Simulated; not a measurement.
# O2H2CaIn, r2SCAN: a self-consistent calculation at fixed positions

Program: an electronic-structure code (development build), plane waves with its own PAW datasets. The cell is a crystal's, with a point defect. It was generated, and needn't be a real material.

## Input

Lengths are in Å, energies in eV and positions fractional. Keys for the starting density, mixing and convergence are left out.

```yaml
crystal:
  lattice:
    - [3.954907, -0.018381, -0.009816]
    - [-1.993372, 3.524467, 0.07236]
    - [-0.013432, 0.106577, 5.646547]
  atoms:
    - { symbol: O, position: [0.324814, 0.653978, 0.749962] }
    - { symbol: O, position: [0.684163, 0.351106, 0.257863] }
    - { symbol: H, position: [0.356915, 0.662762, 0.581404] }
    - { symbol: H, position: [0.685217, 0.338903, 0.423064] }
    - { symbol: Ca, position: [0.002598, 0.995556, 0.005409] }
    - { symbol: In, position: [0.715059, 0.813384, 0.504154] }
kpoints:
  mp_grid: { grid: [5, 5, 3], shift: [0.5, 0.0, 0.0] }
magnetization:
  spin_polarized: false
scf:
  occupations: { method: fermi_dirac }
  lower_state_search: "off"
hamiltonian:
  pseudopotentials: { kind: paw }
  xc: r2scan
basis:
  ecutwfc: 500
```

## Result

- Free energy: -8597.5549 eV per cell, -1432.9258 eV per atom (its zero depends on the PAW datasets)
- Energy extrapolated to zero smearing: -8597.5119 eV per cell
- Valence electrons: 37
- k-points at the start of the run: 38
- Spin: not polarised

Electrons near each atom are the smooth valence density's integral over a sphere (radii in Å: O 0.95, H 0.66, Ca 1.40, In 1.40). The spheres may overlap, only waves up to 11 Å⁻¹ are summed, and the values aren't ionic charges.

| Atom | Electrons |
|---|---|
| O 1 | 5.93 |
| O 2 | 5.86 |
| H 3 | 1.41 |
| H 4 | 1.21 |
| Ca 5 | 8.36 |
| In 6 | 12.25 |

Long-wave Fourier components of the smooth valence density, as its integral over the cell times exp(-iG·r), in electrons:

| h k l | d, Å | Re | Im |
|---|---|---|---|
| 0 0 1 | 5.643 | -4.62 | -0.03 |
| 0 1 0 | 3.513 | 3.37 | 8.18 |
| 1 -1 0 | 3.460 | 7.91 | 4.80 |
| 1 0 0 | 3.433 | -0.25 | 8.20 |
| 0 1 1 | 3.035 | -4.79 | -6.68 |
| 1 -1 -1 | 2.980 | 8.36 | -4.60 |
| 1 0 1 | 2.952 | 16.0 | -8.02 |
| 0 1 -1 | 2.933 | 11.0 | -6.51 |
| 1 -1 1 | 2.920 | -8.37 | -4.26 |
| 1 0 -1 | 2.914 | -0.75 | -6.99 |
| 0 0 2 | 2.822 | 4.06 | -0.32 |
| 0 1 2 | 2.242 | 11.3 | 4.55 |
| 1 -1 -2 | 2.211 | 10.7 | 3.69 |
| 1 0 2 | 2.196 | 5.04 | 4.85 |

This state isn't known to be the ground state.
